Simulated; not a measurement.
# Rb3Au3Sn2, HSE06: a self-consistent calculation at fixed positions

Program: an electronic-structure code (development build), plane waves with its own PAW datasets. The cell is a known structure type with other elements put in, then strained and with its atoms displaced. It was generated, and needn't be a real material.

## Input

Lengths are in Å, energies in eV and positions fractional. Keys for the starting density, mixing and convergence are left out.

```yaml
crystal:
  lattice:
    - [3.315482, 5.658976, -0.027347]
    - [-3.267785, 5.631438, -0.051982]
    - [-3.25604, 1.816568, 7.276686]
  atoms:
    - { symbol: Rb, position: [0.501057, 0.016042, 0.484962] }
    - { symbol: Rb, position: [0.077697, 0.841853, 0.241592] }
    - { symbol: Rb, position: [0.915453, 0.169715, 0.762101] }
    - { symbol: Au, position: [0.515968, 0.501426, 0.998679] }
    - { symbol: Au, position: [0.988449, 0.510555, 0.992647] }
    - { symbol: Au, position: [0.492239, 0.998875, 0.000351] }
    - { symbol: Sn, position: [0.263006, 0.486835, 0.749095] }
    - { symbol: Sn, position: [0.753111, 0.500979, 0.251101] }
kpoints:
  mp_grid: { grid: [2, 2, 2], shift: [0, 0, 0] }
magnetization:
  spin_polarized: false
scf:
  occupations: { method: gaussian, width: 0.0251 }
hamiltonian:
  pseudopotentials: { kind: paw }
  xc: hse06
basis:
  ecutwfc: 420
```

## Result

The hybrid ran on the mesh above. Its free energy and density were then corrected to a 3×4×3 mesh, by adding the change that a PBE run showed between the two meshes.

- Free energy: -61324.2981 eV per cell, -7665.5373 eV per atom (its zero depends on the PAW datasets)
- Valence electrons: 112
- k-points at the start of the run: 8
- Spin: not polarised

Electrons near each atom are the smooth valence density's integral over a sphere (radii in Å: Rb 1.40, Au 1.40, Sn 1.40). The spheres may overlap, only waves up to 11 Å⁻¹ are summed, and the values aren't ionic charges.

| Atom | Electrons |
|---|---|
| Rb 1 | 7.44 |
| Rb 2 | 7.47 |
| Rb 3 | 7.47 |
| Au 4 | 17.89 |
| Au 5 | 17.86 |
| Au 6 | 17.88 |
| Sn 7 | 12.33 |
| Sn 8 | 12.38 |

Long-wave Fourier components of the smooth valence density, as its integral over the cell times exp(-iG·r), in electrons:

| h k l | d, Å | Re | Im |
|---|---|---|---|
| 0 0 1 | 7.301 | 45.7 | 0.20 |
| 1 0 0 | 5.523 | -11.9 | 2.35 |
| 1 1 0 | 5.485 | -11.7 | -2.24 |
| 0 1 1 | 5.467 | -9.87 | -0.09 |
| 1 0 -1 | 5.063 | -24.9 | 2.03 |
| 0 1 0 | 5.061 | -25.3 | -0.47 |
| 1 1 1 | 4.989 | -24.8 | -3.24 |
| 1 1 -1 | 3.958 | 6.13 | -3.24 |
| 1 0 1 | 3.951 | 6.28 | 1.76 |
| 0 1 2 | 3.911 | 6.59 | 1.02 |
| 0 0 2 | 3.651 | 16.6 | 2.62 |
| 0 1 -1 | 3.489 | -26.6 | 2.93 |
| 1 0 -2 | 3.476 | -24.7 | 1.11 |
| 1 1 2 | 3.437 | -25.0 | -3.28 |

This state isn't known to be the ground state.
